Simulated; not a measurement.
# YbRuO6Ba2, r2SCAN: a self-consistent calculation at fixed positions

Program: an electronic-structure code (development build), plane waves with its own PAW datasets. The cell is a known structure type with other elements put in, at an estimated volume. It was generated, and needn't be a real material.

## Input

Lengths are in Å, energies in eV and positions fractional. Keys for the starting density, mixing and convergence are left out.

```yaml
crystal:
  lattice:
    - [0.0, 4.117489, 4.117489]
    - [4.117489, 0.0, 4.117489]
    - [4.117489, 4.117489, 0.0]
  atoms:
    - { symbol: Yb, position: [0.5, 0.5, 0.5] }
    - { symbol: Ru, position: [0.0, 0.0, 0.0] }
    - { symbol: O, position: [0.765, 0.235, 0.235] }
    - { symbol: O, position: [0.235, 0.765, 0.235] }
    - { symbol: O, position: [0.235, 0.765, 0.765] }
    - { symbol: O, position: [0.765, 0.235, 0.765] }
    - { symbol: O, position: [0.235, 0.235, 0.765] }
    - { symbol: O, position: [0.765, 0.765, 0.235] }
    - { symbol: Ba, position: [0.25, 0.25, 0.25] }
    - { symbol: Ba, position: [0.75, 0.75, 0.75] }
kpoints:
  mp_grid: { grid: [4, 4, 4], shift: [0.0, 0.0, 0.0] }
magnetization:
  spin_polarized: false
scf:
  occupations: { method: fermi_dirac }
  lower_state_search: standard
hamiltonian:
  pseudopotentials: { kind: paw }
  xc: r2scan
basis:
  ecutwfc: 500
```

## Result

- Free energy: -35047.0108 eV per cell, -3504.7011 eV per atom (its zero depends on the PAW datasets)
- Energy extrapolated to zero smearing: -35046.8475 eV per cell
- Valence electrons: 96
- k-points at the start of the run: 8
- Spin: not polarised

Electrons near each atom are the smooth valence density's integral over a sphere (radii in Å: Yb 1.40, Ru 1.40, O 0.95, Ba 1.40). The spheres may overlap, only waves up to 11 Å⁻¹ are summed, and the values aren't ionic charges.

| Atom | Electrons |
|---|---|
| Yb 1 | 22.42 |
| Ru 2 | 16.06 |
| O 3 | 5.73 |
| O 4 | 5.73 |
| O 5 | 5.73 |
| O 6 | 5.73 |
| O 7 | 5.73 |
| O 8 | 5.73 |
| Ba 9 | 7.37 |
| Ba 10 | 7.37 |

Long-wave Fourier components of the smooth valence density, as its integral over the cell times exp(-iG·r), in electrons:

| h k l | d, Å | Re | Im |
|---|---|---|---|
| 0 0 1 | 4.755 | -4.41 | 0.00 |
| 0 1 0 | 4.755 | -4.41 | 0.00 |
| 1 0 0 | 4.755 | -4.41 | 0.00 |
| 1 1 1 | 4.755 | -4.41 | 0.00 |
| 0 1 1 | 4.117 | 30.7 | 0.00 |
| 1 0 1 | 4.117 | 30.7 | 0.00 |
| 1 1 0 | 4.117 | 30.7 | 0.00 |
| 0 1 -1 | 2.912 | 23.1 | 0.00 |
| 1 0 -1 | 2.912 | 23.1 | 0.00 |
| 1 1 2 | 2.912 | 23.1 | 0.00 |
| 1 2 1 | 2.912 | 23.1 | 0.00 |
| 1 -1 0 | 2.912 | 23.1 | 0.00 |
| 2 1 1 | 2.912 | 23.1 | 0.00 |
| 0 1 2 | 2.483 | -7.38 | 0.00 |

This state isn't known to be the ground state.
